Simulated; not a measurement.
# Bi2As2O7F, a composed functional: a self-consistent calculation at fixed positions

Program: an electronic-structure code (development build), plane waves with its own PAW datasets. The cell is a crystal's, with a point defect. It was generated, and needn't be a real material.

## Input

Lengths are in Å, energies in eV and positions fractional. Keys for the starting density, mixing and convergence are left out.

```yaml
crystal:
  lattice:
    - [-0.035172, 5.133848, 0.039415]
    - [5.236191, -0.035172, 0.042804]
    - [2.551217, 2.503949, -5.85363]
  atoms:
    - { symbol: Bi, position: [0.495479, 0.506629, 0.998294] }
    - { symbol: Bi, position: [0.246823, 0.74389, 0.500559] }
    - { symbol: As, position: [0.997228, 0.995982, 0.998519] }
    - { symbol: As, position: [0.749784, 0.251183, 0.502184] }
    - { symbol: O, position: [0.225362, 0.295235, 0.837783] }
    - { symbol: O, position: [0.04638, 0.181834, 0.336816] }
    - { symbol: F, position: [0.931164, 0.8701, 0.836641] }
    - { symbol: O, position: [0.62669, 0.477697, 0.337409] }
    - { symbol: O, position: [0.513788, 0.957151, 0.660429] }
    - { symbol: O, position: [0.704598, 0.07533, 0.157789] }
    - { symbol: O, position: [0.814403, 0.377862, 0.665266] }
    - { symbol: O, position: [0.136012, 0.777783, 0.154369] }
kpoints:
  mp_grid: { grid: [4, 4, 3], shift: [0.5, 0.0, 0.5] }
magnetization:
  spin_polarized: false
scf:
  occupations: { method: cold, width: 0.1401 }
  lower_state_search: "off"
hamiltonian:
  pseudopotentials: { kind: paw }
  xc: { exchange: { rpbe: 0.56, rpw86: 0.44 }, correlation: pbe }
total_charge: 1
basis:
  ecutwfc: 420
```

## Result

- Free energy: -39445.4199 eV per cell, -3287.1183 eV per atom (its zero depends on the PAW datasets)
- Energy extrapolated to zero smearing: -39445.4199 eV per cell
- Valence electrons: 108
- k-points at the start of the run: 24
- Spin: not polarised

Electrons near each atom are the smooth valence density's integral over a sphere (radii in Å: Bi 1.40, As 1.40, O 0.95, F 0.96). The spheres may overlap, only waves up to 11 Å⁻¹ are summed, and the values aren't ionic charges.

| Atom | Electrons |
|---|---|
| Bi 1 | 12.31 |
| Bi 2 | 12.31 |
| As 3 | 17.45 |
| As 4 | 17.37 |
| O 5 | 5.76 |
| O 6 | 5.75 |
| F 7 | 6.89 |
| O 8 | 5.82 |
| O 9 | 5.77 |
| O 10 | 5.75 |
| O 11 | 5.85 |
| O 12 | 5.82 |

Long-wave Fourier components of the smooth valence density, as its integral over the cell times exp(-iG·r), in electrons:

| h k l | d, Å | Re | Im |
|---|---|---|---|
| 0 0 1 | 5.894 | 0.78 | 1.41 |
| 0 1 0 | 4.814 | 7.45 | -6.35 |
| 0 1 1 | 4.755 | 7.34 | 8.62 |
| 1 0 0 | 4.733 | 8.07 | 7.31 |
| 1 0 1 | 4.680 | 7.11 | -6.32 |
| 1 -1 0 | 3.691 | 0.28 | -0.13 |
| 1 1 1 | 3.640 | -0.46 | 1.03 |
| 0 1 -1 | 3.168 | 6.91 | 5.95 |
| 1 0 -1 | 3.144 | 6.23 | -6.13 |
| 1 1 0 | 3.129 | 39.5 | 0.78 |
| 1 -1 1 | 3.129 | 38.9 | 1.06 |
| 1 -1 -1 | 3.127 | 39.1 | -0.24 |
| 0 1 2 | 3.118 | 4.45 | -4.47 |
| 1 0 2 | 3.097 | 4.70 | 6.11 |

This state isn't known to be the ground state.
